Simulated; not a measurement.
# F5Bi, PBE0: a self-consistent calculation at fixed positions

Program: an electronic-structure code (development build), plane waves with its own PAW datasets. The cell is strained, with displaced atoms. It was generated, and needn't be a real material.

## Input

Lengths are in Å, energies in eV and positions fractional. Keys for the starting density, mixing and convergence are left out.

```yaml
crystal:
  lattice:
    - [0.018646, -0.01324, 4.174045]
    - [3.259291, -3.263516, 2.111833]
    - [3.163832, 3.186703, -2.082817]
  atoms:
    - { symbol: F, position: [0.105413, 0.172656, 0.382046] }
    - { symbol: F, position: [0.259144, 0.619469, 0.150668] }
    - { symbol: F, position: [0.905043, 0.84276, 0.617527] }
    - { symbol: F, position: [0.73237, 0.394301, 0.846362] }
    - { symbol: Bi, position: [0.000799, 0.99767, 0.994999] }
    - { symbol: F, position: [0.51552, 0.990573, 0.997585] }
kpoints:
  mp_grid: { grid: [3, 2, 3], shift: [0, 0, 0] }
magnetization:
  spin_polarized: false
scf:
  occupations: { method: fermi_dirac }
hamiltonian:
  pseudopotentials: { kind: paw }
  xc: pbe0
basis:
  ecutwfc: 420
```

## Result

The hybrid ran on the mesh above. Its free energy and density were then corrected to a 5×4×4 mesh, by adding the change that a PBE run showed between the two meshes.

- Free energy: -16434.3771 eV per cell, -2739.0629 eV per atom (its zero depends on the PAW datasets)
- Valence electrons: 50
- k-points at the start of the run: 10
- Spin: not polarised

Electrons near each atom are the smooth valence density's integral over a sphere (radii in Å: F 0.96, Bi 1.40). The spheres may overlap, only waves up to 11 Å⁻¹ are summed, and the values aren't ionic charges.

| Atom | Electrons |
|---|---|
| F 1 | 6.75 |
| F 2 | 6.77 |
| F 3 | 6.80 |
| F 4 | 6.73 |
| Bi 5 | 13.70 |
| F 6 | 6.80 |

Long-wave Fourier components of the smooth valence density, as the integral over the cell of the density times exp(-iG·r), in electrons:

| h k l | d, Å | Re | Im |
|---|---|---|---|
| 0 1 0 | 4.601 | 13.6 | 0.61 |
| 0 0 1 | 4.492 | 14.6 | 0.47 |
| 1 1 0 | 3.514 | 10.3 | 0.25 |
| 1 1 -1 | 3.512 | 9.77 | -0.55 |
| 1 0 0 | 3.492 | 11.5 | 0.20 |
| 1 0 -1 | 3.486 | 9.65 | 0.59 |
| 0 1 -1 | 3.218 | 5.18 | 0.58 |
| 0 1 1 | 3.211 | 4.04 | 1.27 |
| 1 2 -1 | 2.395 | 5.19 | -0.90 |
| 1 2 0 | 2.394 | -16.6 | 1.71 |
| 1 -1 0 | 2.373 | 4.30 | 0.36 |
| 1 -1 -1 | 2.370 | -16.9 | -0.18 |
| 1 1 1 | 2.357 | 4.64 | 0.74 |
| 1 1 -2 | 2.355 | -16.5 | 1.10 |

This state isn't known to be the ground state.
